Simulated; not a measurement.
# Ag4Na2, a composed functional: a self-consistent calculation at fixed positions

Program: an electronic-structure code (development build), plane waves with its own PAW datasets. The cell is strained, with displaced atoms. It was generated, and needn't be a real material.

## Input

Lengths are in Å, energies in eV and positions fractional. Keys for the starting density, mixing and convergence are left out.

```yaml
crystal:
  lattice:
    - [-0.071555, 3.813652, 3.887101]
    - [4.01057, -0.087825, 3.90337]
    - [3.952337, 3.771689, -0.029592]
  atoms:
    - { symbol: Ag, position: [0.513838, 0.638965, 0.653835] }
    - { symbol: Ag, position: [0.137417, 0.657109, 0.587677] }
    - { symbol: Ag, position: [0.645476, 0.629372, 0.106019] }
    - { symbol: Ag, position: [0.558909, 0.115483, 0.679343] }
    - { symbol: Na, position: [0.021042, 0.016816, 0.969167] }
    - { symbol: Na, position: [0.277351, 0.235752, 0.215168] }
kpoints:
  mp_grid: { grid: [4, 4, 4], shift: [0.0, 0.0, 0.5] }
magnetization:
  spin_polarized: false
scf:
  occupations: { method: gaussian, width: 0.044 }
  lower_state_search: "off"
hamiltonian:
  pseudopotentials: { kind: paw }
  xc: { exchange: { rpbe: 0.81, rpw86: 0.19 }, correlation: lda }
basis:
  ecutwfc: 420
```

## Result

- Free energy: -33638.6039 eV per cell, -5606.4340 eV per atom (its zero depends on the PAW datasets)
- Energy extrapolated to zero smearing: -33638.6031 eV per cell
- Valence electrons: 94
- k-points at the start of the run: 32
- Spin: not polarised

Electrons near each atom are the smooth valence density's integral over a sphere (radii in Å: Ag 1.40, Na 1.40). The spheres may overlap, only waves up to 11 Å⁻¹ are summed, and the values aren't ionic charges.

| Atom | Electrons |
|---|---|
| Ag 1 | 18.44 |
| Ag 2 | 18.41 |
| Ag 3 | 18.18 |
| Ag 4 | 18.20 |
| Na 5 | 8.33 |
| Na 6 | 8.35 |

Long-wave Fourier components of the smooth valence density, as its integral over the cell times exp(-iG·r), in electrons:

| h k l | d, Å | Re | Im |
|---|---|---|---|
| 0 1 0 | 4.588 | -9.61 | 17.9 |
| 1 0 0 | 4.561 | -23.6 | -0.97 |
| 0 0 1 | 4.498 | -7.55 | 19.7 |
| 1 1 1 | 4.452 | -20.5 | -11.8 |
| 0 1 1 | 4.016 | -0.40 | -1.69 |
| 1 1 0 | 3.910 | 3.31 | -0.47 |
| 1 0 1 | 3.835 | 6.18 | 1.88 |
| 1 -1 0 | 2.820 | 9.96 | -0.24 |
| 1 0 -1 | 2.806 | 5.37 | 19.6 |
| 1 2 1 | 2.796 | 13.2 | -9.55 |
| 0 1 -1 | 2.754 | 12.3 | -9.51 |
| 1 1 2 | 2.729 | 12.2 | -0.90 |
| 2 1 1 | 2.722 | 17.5 | -6.30 |
| 0 2 1 | 2.428 | 23.8 | 13.6 |

This state isn't known to be the ground state.
